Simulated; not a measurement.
# As4Tb5Pd4, a composed functional: a self-consistent calculation at fixed positions

Program: an electronic-structure code (development build), plane waves with its own PAW datasets. The cell is a known structure type with other elements put in, at an estimated volume. It was generated, and needn't be a real material.

## Input

Lengths are in Å, energies in eV and positions fractional. Keys for the starting density, mixing and convergence are left out.

```yaml
crystal:
  lattice:
    - [0.0, 0.0, 4.065536]
    - [5.607289, -5.607289, 2.032768]
    - [5.607289, 5.607289, -2.032768]
  atoms:
    - { symbol: As, position: [0.24482, 0.82177, 0.31141] }
    - { symbol: As, position: [0.06659, 0.68859, 0.82177] }
    - { symbol: As, position: [0.75518, 0.17823, 0.68859] }
    - { symbol: As, position: [0.93341, 0.31141, 0.17823] }
    - { symbol: Tb, position: [0.38055, 0.92917, 0.69027] }
    - { symbol: Tb, position: [0.30972, 0.30973, 0.92917] }
    - { symbol: Tb, position: [0.61945, 0.07083, 0.30973] }
    - { symbol: Tb, position: [0.69028, 0.69027, 0.07083] }
    - { symbol: Pd, position: [0.11028, 0.29519, 0.51575] }
    - { symbol: Pd, position: [0.40547, 0.48425, 0.29519] }
    - { symbol: Pd, position: [0.88972, 0.70481, 0.48425] }
    - { symbol: Pd, position: [0.59453, 0.51575, 0.70481] }
    - { symbol: Tb, position: [0.0, 0.0, 0.0] }
kpoints:
  mp_grid: { grid: [5, 3, 3], shift: [0.0, 0.5, 0.5] }
magnetization:
  spin_polarized: false
scf:
  occupations: { method: fermi_dirac }
  lower_state_search: "off"
hamiltonian:
  pseudopotentials: { kind: paw }
  xc:
    exchange: { pbe: { weight: 1.0, kappa: 1.083, mu: 0.188 } }
    correlation: lyp
basis:
  ecutwfc: 420
```

## Result

- Free energy: -96658.0352 eV per cell, -7435.2335 eV per atom (its zero depends on the PAW datasets)
- Energy extrapolated to zero smearing: -96656.3417 eV per cell
- Valence electrons: 227
- k-points at the start of the run: 23
- Spin: not polarised

Electrons near each atom are the smooth valence density's integral over a sphere (radii in Å: As 1.40, Tb 1.40, Pd 1.40). The spheres may overlap, only waves up to 11 Å⁻¹ are summed, and the values aren't ionic charges.

| Atom | Electrons |
|---|---|
| As 1 | 14.35 |
| As 2 | 14.35 |
| As 3 | 14.35 |
| As 4 | 14.35 |
| Tb 5 | 17.01 |
| Tb 6 | 17.01 |
| Tb 7 | 17.01 |
| Tb 8 | 17.01 |
| Pd 9 | 17.27 |
| Pd 10 | 17.27 |
| Pd 11 | 17.27 |
| Pd 12 | 17.27 |
| Tb 13 | 17.20 |

Long-wave Fourier components of the smooth valence density, as its integral over the cell times exp(-iG·r), in electrons:

| h k l | d, Å | Re | Im |
|---|---|---|---|
| 0 0 1 | 7.930 | -5.17 | 0.00 |
| 0 1 0 | 7.930 | -5.17 | 0.00 |
| 0 1 1 | 5.607 | 3.77 | 0.00 |
| 0 1 -1 | 5.607 | 3.77 | 0.00 |
| 0 0 2 | 3.965 | -16.5 | 0.00 |
| 0 2 0 | 3.965 | -16.5 | 0.00 |
| 1 0 0 | 3.822 | 4.00 | 0.00 |
| 1 0 -1 | 3.822 | 4.00 | 0.00 |
| 1 1 0 | 3.822 | 4.00 | 0.00 |
| 1 1 -1 | 3.822 | 4.00 | 0.00 |
| 0 1 2 | 3.546 | -4.43 | 0.00 |
| 0 1 -2 | 3.546 | 9.97 | 0.00 |
| 0 2 1 | 3.546 | 9.97 | 0.00 |
| 0 2 -1 | 3.546 | -4.43 | 0.00 |

This state isn't known to be the ground state.
